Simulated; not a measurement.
# Te4Se2Cd2, r2SCAN: a self-consistent calculation at fixed positions

Program: an electronic-structure code (development build), plane waves with its own PAW datasets. The cell is a known structure type with other elements put in, at an estimated volume. It was generated, and needn't be a real material.

## Input

Lengths are in Å, energies in eV and positions fractional. Keys for the starting density, mixing and convergence are left out.

```yaml
crystal:
  lattice:
    - [0.0, 6.557547, 0.0]
    - [6.557547, 0.0, 0.0]
    - [3.278773, 3.278773, -6.428566]
  atoms:
    - { symbol: Te, position: [0.375, 0.375, 0.75] }
    - { symbol: Te, position: [0.625, 0.125, 0.25] }
    - { symbol: Te, position: [0.875, 0.875, 0.75] }
    - { symbol: Te, position: [0.125, 0.625, 0.25] }
    - { symbol: Se, position: [0.5, 0.5, 0.0] }
    - { symbol: Se, position: [0.25, 0.75, 0.5] }
    - { symbol: Cd, position: [0.0, 0.0, 0.0] }
    - { symbol: Cd, position: [0.75, 0.25, 0.5] }
kpoints:
  mp_grid: { grid: [3, 3, 3], shift: [0.0, 0.0, 0.5] }
magnetization:
  spin_polarized: false
scf:
  occupations: { method: fermi_dirac }
  lower_state_search: "off"
hamiltonian:
  pseudopotentials: { kind: paw }
  xc: r2scan
basis:
  ecutwfc: 500
```

## Result

- Free energy: -55470.4783 eV per cell, -6933.8098 eV per atom (its zero depends on the PAW datasets)
- Energy extrapolated to zero smearing: -55470.3916 eV per cell
- Valence electrons: 136
- k-points at the start of the run: 6
- Spin: not polarised

Electrons near each atom are the smooth valence density's integral over a sphere (radii in Å: Te 1.40, Se 1.40, Cd 1.40). The spheres may overlap, only waves up to 11 Å⁻¹ are summed, and the values aren't ionic charges.

| Atom | Electrons |
|---|---|
| Te 1 | 14.06 |
| Te 2 | 14.06 |
| Te 3 | 14.06 |
| Te 4 | 14.06 |
| Se 5 | 14.83 |
| Se 6 | 14.83 |
| Cd 7 | 18.71 |
| Cd 8 | 18.71 |

Long-wave Fourier components of the smooth valence density, as its integral over the cell times exp(-iG·r), in electrons:

| h k l | d, Å | Re | Im |
|---|---|---|---|
| 0 1 0 | 5.842 | 3.49 | -3.49 |
| 0 1 1 | 5.842 | 3.49 | 3.49 |
| 1 0 0 | 5.842 | 3.49 | 3.49 |
| 1 0 1 | 5.842 | 3.49 | -3.49 |
| 1 1 0 | 3.761 | 55.0 | 44.3 |
| 1 1 2 | 3.761 | 55.0 | -44.3 |
| 1 -1 1 | 3.761 | 55.0 | 44.3 |
| 1 -1 -1 | 3.761 | 55.0 | -44.3 |
| 0 1 -1 | 3.587 | 2.98 | 2.98 |
| 1 0 -1 | 3.587 | 2.98 | -2.98 |
| 0 1 2 | 3.587 | 2.98 | -2.98 |
| 1 0 2 | 3.587 | 2.98 | 2.98 |
| 0 2 1 | 3.279 | 11.0 | 0.00 |
| 2 0 1 | 3.279 | 11.0 | 0.00 |

This state isn't known to be the ground state.
